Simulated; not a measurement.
# Y2SO2, PBE: a self-consistent calculation at fixed positions

Program: an electronic-structure code (development build), plane waves with its own PAW datasets. The cell is a known structure type with other elements put in, at an estimated volume. It was generated, and needn't be a real material.

## Input

Lengths are in Å, energies in eV and positions fractional. Keys for the starting density, mixing and convergence are left out.

```yaml
crystal:
  lattice:
    - [3.871466, 0.0, 0.0]
    - [-1.935733, 3.352791, 0.0]
    - [0.0, 0.0, 6.755177]
  atoms:
    - { symbol: "Y", position: [0.3333, 0.6667, 0.29] }
    - { symbol: "Y", position: [0.6667, 0.3333, 0.71] }
    - { symbol: S, position: [0.0, 0.0, 0.0] }
    - { symbol: O, position: [0.3333, 0.6667, 0.64] }
    - { symbol: O, position: [0.6667, 0.3333, 0.36] }
kpoints:
  mp_grid: { grid: [5, 5, 3], shift: [0.0, 0.0, 0.5] }
magnetization:
  spin_polarized: false
scf:
  occupations: { method: fermi_dirac, width: 0.0245 }
  lower_state_search: "off"
hamiltonian:
  pseudopotentials: { kind: paw }
  xc: pbe
basis:
  ecutwfc: 420
```

## Result

- Free energy: -9745.1573 eV per cell, -1949.0315 eV per atom (its zero depends on the PAW datasets)
- Energy extrapolated to zero smearing: -9745.1573 eV per cell
- Valence electrons: 40
- k-points at the start of the run: 24
- Spin: not polarised

Electrons near each atom are the smooth valence density's integral over a sphere (radii in Å: Y 1.40, S 1.32, O 0.95). The spheres may overlap, only waves up to 11 Å⁻¹ are summed, and the values aren't ionic charges.

| Atom | Electrons |
|---|---|
| Y 1 | 8.89 |
| Y 2 | 8.89 |
| S 3 | 5.38 |
| O 4 | 5.70 |
| O 5 | 5.70 |

Long-wave Fourier components of the smooth valence density, as its integral over the cell times exp(-iG·r), in electrons:

| h k l | d, Å | Re | Im |
|---|---|---|---|
| 0 0 1 | 6.755 | -6.57 | 0.00 |
| 0 0 2 | 3.378 | -8.95 | 0.00 |
| 0 1 0 | 3.353 | -7.64 | 0.00 |
| 1 0 0 | 3.353 | -7.64 | 0.00 |
| 1 -1 0 | 3.353 | -7.66 | 0.00 |
| 0 1 1 | 3.003 | 9.69 | 0.00 |
| 0 1 -1 | 3.003 | 4.30 | 0.00 |
| 1 0 1 | 3.003 | 4.30 | 0.00 |
| 1 0 -1 | 3.003 | 9.69 | 0.00 |
| 1 -1 1 | 3.003 | 9.69 | 0.00 |
| 1 -1 -1 | 3.003 | 4.30 | 0.00 |
| 0 1 2 | 2.380 | 8.73 | 0.00 |
| 0 1 -2 | 2.380 | 2.51 | 0.00 |
| 1 0 2 | 2.380 | 2.51 | 0.00 |

This state isn't known to be the ground state.
